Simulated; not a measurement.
# Nd4S3O4, revPBE: a self-consistent calculation at fixed positions

Program: an electronic-structure code (development build), plane waves with its own PAW datasets. The cell is a known structure type with other elements put in, then strained and with its atoms displaced. It was generated, and needn't be a real material.

## Input

Lengths are in Å, energies in eV and positions fractional. Keys for the starting density, mixing and convergence are left out.

```yaml
crystal:
  lattice:
    - [-8.423862, 0.009444, 0.251655]
    - [0.004454, -3.978576, -0.014925]
    - [-0.193041, 2.013283, 6.508419]
  atoms:
    - { symbol: Nd, position: [0.999704, 0.056747, 0.0181] }
    - { symbol: Nd, position: [0.480443, 0.053224, 0.071587] }
    - { symbol: Nd, position: [0.73897, 0.678525, 0.334948] }
    - { symbol: Nd, position: [0.243852, 0.724905, 0.407977] }
    - { symbol: S, position: [0.646329, 0.359882, 0.709508] }
    - { symbol: S, position: [0.3425, 0.414338, 0.734784] }
    - { symbol: S, position: [0.016893, 0.332947, 0.615584] }
    - { symbol: O, position: [0.77904, 0.119625, 0.177069] }
    - { symbol: O, position: [0.242655, 0.051288, 0.161163] }
    - { symbol: O, position: [0.966103, 0.630008, 0.186199] }
    - { symbol: O, position: [0.481875, 0.65306, 0.257477] }
kpoints:
  mp_grid: { grid: [2, 5, 3], shift: [0.0, 0.0, 0.0] }
magnetization:
  spin_polarized: false
scf:
  occupations: { method: methfessel_paxton, width: 0.0518 }
  lower_state_search: "off"
hamiltonian:
  pseudopotentials: { kind: paw }
  xc: revpbe
basis:
  ecutwfc: 420
```

## Result

- Free energy: -34351.0547 eV per cell, -3122.8232 eV per atom (its zero depends on the PAW datasets)
- Energy extrapolated to zero smearing: -34351.0552 eV per cell
- Valence electrons: 98
- k-points at the start of the run: 16
- Spin: not polarised

Electrons near each atom are the smooth valence density's integral over a sphere (radii in Å: Nd 1.40, S 1.32, O 0.95). The spheres may overlap, only waves up to 11 Å⁻¹ are summed, and the values aren't ionic charges.

| Atom | Electrons |
|---|---|
| Nd 1 | 11.72 |
| Nd 2 | 11.72 |
| Nd 3 | 11.79 |
| Nd 4 | 11.54 |
| S 5 | 5.12 |
| S 6 | 5.16 |
| S 7 | 5.21 |
| O 8 | 5.77 |
| O 9 | 5.72 |
| O 10 | 5.74 |
| O 11 | 5.75 |

Long-wave Fourier components of the smooth valence density, as its integral over the cell times exp(-iG·r), in electrons:

| h k l | d, Å | Re | Im |
|---|---|---|---|
| 1 0 0 | 8.413 | 0.12 | -1.81 |
| 0 0 1 | 6.492 | 8.16 | -30.0 |
| 1 0 1 | 5.293 | 5.44 | 3.04 |
| 1 0 -1 | 4.999 | -2.40 | 1.13 |
| 2 0 0 | 4.206 | 0.90 | 3.94 |
| 0 1 -1 | 3.812 | 3.88 | -5.67 |
| 0 1 0 | 3.796 | 5.73 | 5.09 |
| 2 0 1 | 3.630 | 24.9 | 11.6 |
| 1 -1 1 | 3.497 | 0.00 | -1.39 |
| 1 1 0 | 3.480 | 3.79 | -5.68 |
| 1 1 -1 | 3.447 | 3.29 | -2.85 |
| 1 -1 0 | 3.440 | -0.45 | -1.68 |
| 2 0 -1 | 3.439 | 15.0 | -0.86 |
| 0 0 2 | 3.246 | -7.27 | -10.5 |

This state isn't known to be the ground state.
